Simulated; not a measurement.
# B6Th, r2SCAN: a self-consistent calculation at fixed positions

Program: an electronic-structure code (development build), plane waves with its own PAW datasets. The cell matches entry 1511649 of the Crystallography Open Database, at 1.045 times its volume per atom.

## Input

Lengths are in Å, energies in eV and positions fractional. Keys for the starting density, mixing and convergence are left out.

```yaml
crystal:
  lattice:
    - [4.153662, 0.0, 0.0]
    - [0.0, 4.153662, 0.0]
    - [0.0, 0.0, 4.153662]
  atoms:
    - { symbol: B, position: [0.197, 0.5, 0.5] }
    - { symbol: B, position: [0.5, 0.197, 0.5] }
    - { symbol: B, position: [0.803, 0.5, 0.5] }
    - { symbol: B, position: [0.5, 0.803, 0.5] }
    - { symbol: B, position: [0.5, 0.5, 0.197] }
    - { symbol: B, position: [0.5, 0.5, 0.803] }
    - { symbol: Th, position: [0.0, 0.0, 0.0] }
kpoints:
  mp_grid: { grid: [4, 4, 4], shift: [0.0, 0.0, 0.0] }
magnetization:
  spin_polarized: false
scf:
  occupations: { method: gaussian, width: 0.0229 }
  lower_state_search: "off"
hamiltonian:
  pseudopotentials: { kind: paw }
  xc: r2scan
basis:
  ecutwfc: 500
```

## Result

- Free energy: -14187.5812 eV per cell, -2026.7973 eV per atom (its zero depends on the PAW datasets)
- Energy extrapolated to zero smearing: -14187.5804 eV per cell
- Valence electrons: 30
- k-points at the start of the run: 10
- Spin: not polarised

Electrons near each atom are the smooth valence density's integral over a sphere (radii in Å: B 1.15, Th 1.40). The spheres may overlap, only waves up to 11 Å⁻¹ are summed, and the values aren't ionic charges.

| Atom | Electrons |
|---|---|
| B 1 | 3.58 |
| B 2 | 3.58 |
| B 3 | 3.58 |
| B 4 | 3.58 |
| B 5 | 3.58 |
| B 6 | 3.58 |
| Th 7 | 8.48 |

Long-wave Fourier components of the smooth valence density, as its integral over the cell times exp(-iG·r), in electrons:

| h k l | d, Å | Re | Im |
|---|---|---|---|
| 0 0 1 | 4.154 | -0.49 | 0.00 |
| 0 1 0 | 4.154 | -0.49 | 0.00 |
| 1 0 0 | 4.154 | -0.49 | 0.00 |
| 0 1 1 | 2.937 | 4.51 | 0.00 |
| 0 1 -1 | 2.937 | 4.51 | 0.00 |
| 1 0 1 | 2.937 | 4.51 | 0.00 |
| 1 0 -1 | 2.937 | 4.51 | 0.00 |
| 1 1 0 | 2.937 | 4.51 | 0.00 |
| 1 -1 0 | 2.937 | 4.51 | 0.00 |
| 1 1 1 | 2.398 | 4.10 | 0.00 |
| 1 1 -1 | 2.398 | 4.10 | 0.00 |
| 1 -1 1 | 2.398 | 4.10 | 0.00 |
| 1 -1 -1 | 2.398 | 4.10 | 0.00 |
| 0 0 2 | 2.077 | 2.81 | 0.00 |

This state isn't known to be the ground state.
